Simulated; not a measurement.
# Ru3SmZr2B3, a composed functional: a self-consistent calculation at fixed positions

Program: an electronic-structure code (development build), plane waves with its own PAW datasets. The cell is a crystal's, with a point defect. It was generated, and needn't be a real material.

## Input

Lengths are in Å, energies in eV and positions fractional. Keys for the starting density, mixing and convergence are left out.

```yaml
crystal:
  lattice:
    - [2.996719, 5.41202, 0.117625]
    - [-3.558723, 5.736493, 0.277133]
    - [-0.087625, 0.125203, 3.65266]
  atoms:
    - { symbol: Ru, position: [0.256317, 0.738644, 0.98258] }
    - { symbol: Ru, position: [0.775088, 0.984794, 0.053037] }
    - { symbol: Ru, position: [0.009815, 0.238376, 0.949832] }
    - { symbol: Sm, position: [0.55208, 0.397113, 0.496861] }
    - { symbol: Zr, position: [0.388321, 0.026793, 0.508912] }
    - { symbol: Zr, position: [0.974004, 0.572849, 0.421392] }
    - { symbol: B, position: [0.037388, 0.999234, 0.497768] }
    - { symbol: B, position: [0.366242, 0.308267, 0.956163] }
    - { symbol: B, position: [0.680876, 0.631531, 0.018614] }
kpoints:
  mp_grid: { grid: [4, 3, 5], shift: [0.0, 0.5, 0.0] }
magnetization:
  spin_polarized: false
scf:
  occupations: { method: cold, width: 0.0306 }
  lower_state_search: standard
hamiltonian:
  pseudopotentials: { kind: paw }
  xc: { exchange: r2scan, correlation: pbe }
basis:
  ecutwfc: 500
```

## Result

- Free energy: -34781.8431 eV per cell, -3864.6492 eV per atom (its zero depends on the PAW datasets)
- Energy extrapolated to zero smearing: -34781.8430 eV per cell
- Valence electrons: 97
- k-points at the start of the run: 31
- Spin: not polarised

Electrons near each atom are the smooth valence density's integral over a sphere (radii in Å: Ru 1.40, Sm 1.40, Zr 1.40, B 1.15). The spheres may overlap, only waves up to 11 Å⁻¹ are summed, and the values aren't ionic charges.

| Atom | Electrons |
|---|---|
| Ru 1 | 15.25 |
| Ru 2 | 15.23 |
| Ru 3 | 15.33 |
| Sm 4 | 14.11 |
| Zr 5 | 10.17 |
| Zr 6 | 10.14 |
| B 7 | 2.75 |
| B 8 | 2.87 |
| B 9 | 2.73 |

Long-wave Fourier components of the smooth valence density, as its integral over the cell times exp(-iG·r), in electrons:

| h k l | d, Å | Re | Im |
|---|---|---|---|
| 0 1 0 | 5.880 | 3.97 | -4.52 |
| 1 1 0 | 5.544 | 10.1 | 1.80 |
| 1 0 0 | 5.399 | 4.66 | -1.55 |
| 0 0 1 | 3.643 | 10.5 | -1.95 |
| 1 2 0 | 3.359 | -14.1 | 5.87 |
| 1 -1 0 | 3.263 | -5.89 | 3.56 |
| 0 1 1 | 3.205 | 16.9 | 5.25 |
| 1 1 1 | 3.142 | 17.0 | 2.43 |
| 2 1 0 | 3.090 | -19.2 | -12.1 |
| 1 0 -1 | 3.025 | 9.36 | 0.29 |
| 1 0 1 | 3.015 | 20.7 | -1.01 |
| 0 1 -1 | 2.999 | 8.00 | 5.08 |
| 1 1 -1 | 2.956 | 2.89 | -3.71 |
| 0 2 0 | 2.940 | 1.93 | 0.27 |

This state isn't known to be the ground state.
